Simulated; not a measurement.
# Ir3PrB2, a composed functional: a self-consistent calculation at fixed positions

Program: an electronic-structure code (development build), plane waves with its own PAW datasets. The cell is a slab in vacuum. It was generated, and needn't be a real material.

## Input

Lengths are in Å, energies in eV and positions fractional. Keys for the starting density, mixing and convergence are left out.

```yaml
crystal:
  lattice:
    - [5.430695, 0.0, 0.0]
    - [2.813856, -5.568405, 0.0]
    - [0.0, 0.0, 9.676027]
  atoms:
    - { symbol: Ir, position: [0.519671, 0.474433, 0.060772] }
    - { symbol: Ir, position: [0.577075, 0.856967, 0.19751] }
    - { symbol: Ir, position: [0.038586, 0.446788, 0.034564] }
    - { symbol: Pr, position: [0.019571, 0.967344, 0.064737] }
    - { symbol: B, position: [0.382775, 0.208724, 0.127673] }
    - { symbol: B, position: [0.769679, 0.453929, 0.226218] }
kpoints:
  mp_grid: { grid: [4, 3, 1], shift: [0.5, 0.0, 0.0] }
magnetization:
  spin_polarized: false
scf:
  occupations: { method: fermi_dirac }
  lower_state_search: "off"
hamiltonian:
  pseudopotentials: { kind: paw }
  xc: { exchange: { slater: 0.22, pbe: 0.78 }, correlation: lda }
basis:
  ecutwfc: 420
```

## Result

- Free energy: -43095.5504 eV per cell, -7182.5917 eV per atom (its zero depends on the PAW datasets)
- Energy extrapolated to zero smearing: -43095.2704 eV per cell
- Valence electrons: 70
- k-points at the start of the run: 6
- Spin: not polarised

Electrons near each atom are the smooth valence density's integral over a sphere (radii in Å: Ir 1.40, Pr 1.40, B 1.15). The spheres may overlap, only waves up to 11 Å⁻¹ are summed, and the values aren't ionic charges.

| Atom | Electrons |
|---|---|
| Ir 1 | 16.04 |
| Ir 2 | 15.91 |
| Ir 3 | 16.00 |
| Pr 4 | 10.37 |
| B 5 | 2.97 |
| B 6 | 2.59 |

Long-wave Fourier components of the smooth valence density, as the integral over the cell of the density times exp(-iG·r), in electrons:

| h k l | d, Å | Re | Im |
|---|---|---|---|
| 0 0 1 | 9.676 | 48.9 | -34.1 |
| 0 1 0 | 5.568 | -11.2 | 3.13 |
| 1 1 0 | 4.915 | -5.26 | -6.56 |
| 1 0 0 | 4.847 | -5.10 | 4.31 |
| 0 0 2 | 4.838 | 15.6 | -33.2 |
| 0 1 1 | 4.826 | -7.28 | -5.04 |
| 0 1 -1 | 4.826 | -21.2 | -0.76 |
| 1 1 1 | 4.382 | -3.99 | 5.53 |
| 1 1 -1 | 4.382 | 7.81 | -8.23 |
| 1 0 1 | 4.334 | 9.20 | 9.37 |
| 1 0 -1 | 4.334 | -3.14 | -11.7 |
| 0 1 2 | 3.652 | -15.6 | -7.67 |
| 0 1 -2 | 3.652 | -19.7 | -13.5 |
| 1 1 2 | 3.448 | 8.42 | 4.41 |

This state isn't known to be the ground state. Spin polarisation was switched off, and a magnetic state may lie much lower.
